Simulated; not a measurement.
# N3SH4, r2SCAN: a self-consistent calculation at fixed positions

Program: an electronic-structure code (development build), plane waves with its own PAW datasets. The system is an isolated atom, molecule or cluster in a periodic box.

## Input

Lengths are in Å, energies in eV and positions fractional. Keys for the starting density, mixing and convergence are left out.

```yaml
crystal:
  lattice:
    - [10.994937, 0.0, 0.0]
    - [0.0, 11.85834, 0.0]
    - [0.0, 0.0, 10.315599]
  atoms:
    - { symbol: "N", position: [0.475363311, 0.368933556, 0.558649967] }
    - { symbol: S, position: [0.394809127, 0.496410919, 0.585771402] }
    - { symbol: "N", position: [0.51551748, 0.586272337, 0.552837151] }
    - { symbol: "N", position: [0.544783762, 0.57407862, 0.423199979], spin: 1.0 }
    - { symbol: H, position: [0.480443369, 0.361227591, 0.458501517] }
    - { symbol: H, position: [0.562227766, 0.378563541, 0.593815452] }
    - { symbol: H, position: [0.586648692, 0.561568003, 0.606197491] }
    - { symbol: H, position: [0.605190873, 0.638772409, 0.393802509] }
kpoints:
  mp_grid: { grid: [1, 1, 1], shift: [0.0, 0.0, 0.0] }
magnetization:
  spin_polarized: true
scf:
  occupations: { method: gaussian, width: 0.0469 }
hamiltonian:
  pseudopotentials: { kind: paw }
  xc: r2scan
basis:
  ecutwfc: 500
```

## Result

- Free energy: -2121.2756 eV per cell, -265.1594 eV per atom (its zero depends on the PAW datasets)
- Energy extrapolated to zero smearing: -2121.2756 eV per cell
- Valence electrons: 25
- k-points at the start of the run: 1
- Spin: collinear
- Total spin moment of the cell: about 1.0 μB

Electrons near each atom are the smooth valence density's integral over a sphere (radii in Å: N 1.02, S 1.32, H 0.66). The spheres may overlap, only waves up to 11 Å⁻¹ are summed, and the values aren't ionic charges. The spin moments are the program's own, from other spheres that don't overlap.

| Atom | Electrons | Spin moment, μB |
|---|---|---|
| N 1 | 5.30 | 0.01 |
| S 2 | 5.78 | 0.00 |
| N 3 | 5.50 | 0.04 |
| N 4 | 5.14 | 0.24 |
| H 5 | 0.92 | 0.00 |
| H 6 | 0.94 | 0.00 |
| H 7 | 0.99 | 0.02 |
| H 8 | 0.90 | 0.00 |

Long-wave Fourier components of the smooth valence density, as its integral over the cell times exp(-iG·r), in electrons:

| h k l | d, Å | Re | Im |
|---|---|---|---|
| 0 1 0 | 11.858 | -20.3 | 0.67 |
| 1 0 0 | 10.995 | -22.2 | -1.33 |
| 0 0 1 | 10.316 | -21.3 | 4.19 |
| 1 1 0 | 8.063 | 16.0 | 0.89 |
| 1 -1 0 | 8.063 | 19.7 | 1.88 |
| 0 1 1 | 7.783 | 19.1 | -3.89 |
| 0 1 -1 | 7.783 | 15.3 | 3.03 |
| 1 0 1 | 7.523 | 21.3 | -2.49 |
| 1 0 -1 | 7.523 | 16.7 | 4.51 |
| 1 1 1 | 6.353 | -17.4 | 2.24 |
| 1 1 -1 | 6.353 | -9.87 | -3.72 |
| 1 -1 1 | 6.353 | -17.1 | 1.28 |
| 1 -1 -1 | 6.353 | -16.6 | -3.96 |
| 0 2 0 | 5.929 | 9.59 | -2.65 |

This state isn't known to be the ground state.
